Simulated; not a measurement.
# Br6Au2Rb2, revPBE0: a self-consistent calculation at fixed positions

Program: an electronic-structure code (development build), plane waves with its own PAW datasets. The cell is strained, with displaced atoms. It was generated, and needn't be a real material.

## Input

Lengths are in Å, energies in eV and positions fractional. Keys for the starting density, mixing and convergence are left out.

```yaml
crystal:
  lattice:
    - [-0.006981, 7.457338, -0.042164]
    - [3.167341, -3.763725, 5.271673]
    - [5.235804, 3.755513, -5.20997]
  atoms:
    - { symbol: Br, position: [0.296887, 0.186895, 0.639042] }
    - { symbol: Br, position: [0.706699, 0.78549, 0.381836] }
    - { symbol: Au, position: [0.979853, 0.994623, 0.999491] }
    - { symbol: Rb, position: [0.774633, 0.284712, 0.735582] }
    - { symbol: Rb, position: [0.232278, 0.71659, 0.259863] }
    - { symbol: Au, position: [0.479022, 0.494848, 0.507157] }
    - { symbol: Br, position: [0.272758, 0.26099, 0.180616] }
    - { symbol: Br, position: [0.207707, 0.767117, 0.830505] }
    - { symbol: Br, position: [0.718317, 0.720656, 0.827129] }
    - { symbol: Br, position: [0.794386, 0.236043, 0.147778] }
kpoints:
  mp_grid: { grid: [2, 2, 2], shift: [0, 0, 0] }
magnetization:
  spin_polarized: false
scf:
  occupations: { method: fermi_dirac }
hamiltonian:
  pseudopotentials: { kind: paw }
  xc: revpbe0
basis:
  ecutwfc: 420
```

## Result

The hybrid ran on the mesh above. Its free energy and density were then corrected to a 3×3×3 mesh, by adding the change that a revPBE run showed between the two meshes.

- Free energy: -49598.2587 eV per cell, -4959.8259 eV per atom (its zero depends on the PAW datasets)
- Valence electrons: 98
- k-points at the start of the run: 8
- Spin: not polarised

Electrons near each atom are the smooth valence density's integral over a sphere (radii in Å: Br 1.40, Au 1.40, Rb 1.40). The spheres may overlap, only waves up to 11 Å⁻¹ are summed, and the values aren't ionic charges.

| Atom | Electrons |
|---|---|
| Br 1 | 6.25 |
| Br 2 | 6.41 |
| Au 3 | 17.88 |
| Rb 4 | 7.46 |
| Rb 5 | 7.46 |
| Au 6 | 18.12 |
| Br 7 | 6.06 |
| Br 8 | 6.09 |
| Br 9 | 6.14 |
| Br 10 | 6.17 |

Long-wave Fourier components of the smooth valence density, as its integral over the cell times exp(-iG·r), in electrons:

| h k l | d, Å | Re | Im |
|---|---|---|---|
| 0 0 1 | 7.166 | 2.34 | 1.69 |
| 1 -1 1 | 6.105 | 2.44 | 0.56 |
| 1 0 0 | 6.037 | -0.31 | -0.21 |
| 0 1 0 | 5.957 | 0.07 | 0.22 |
| 1 -1 0 | 5.545 | 28.5 | 2.10 |
| 1 0 1 | 5.522 | 28.3 | 3.46 |
| 0 1 -1 | 5.227 | 27.7 | 0.49 |
| 0 1 1 | 4.127 | 29.1 | -0.13 |
| 1 -1 2 | 4.080 | 35.2 | 4.13 |
| 1 0 -1 | 4.048 | 36.2 | 4.42 |
| 2 -1 1 | 3.728 | 29.4 | 3.61 |
| 1 0 2 | 3.601 | -6.70 | 3.09 |
| 1 -1 -1 | 3.600 | -10.1 | -0.08 |
| 1 -2 1 | 3.598 | 27.6 | 1.73 |

This state isn't known to be the ground state.
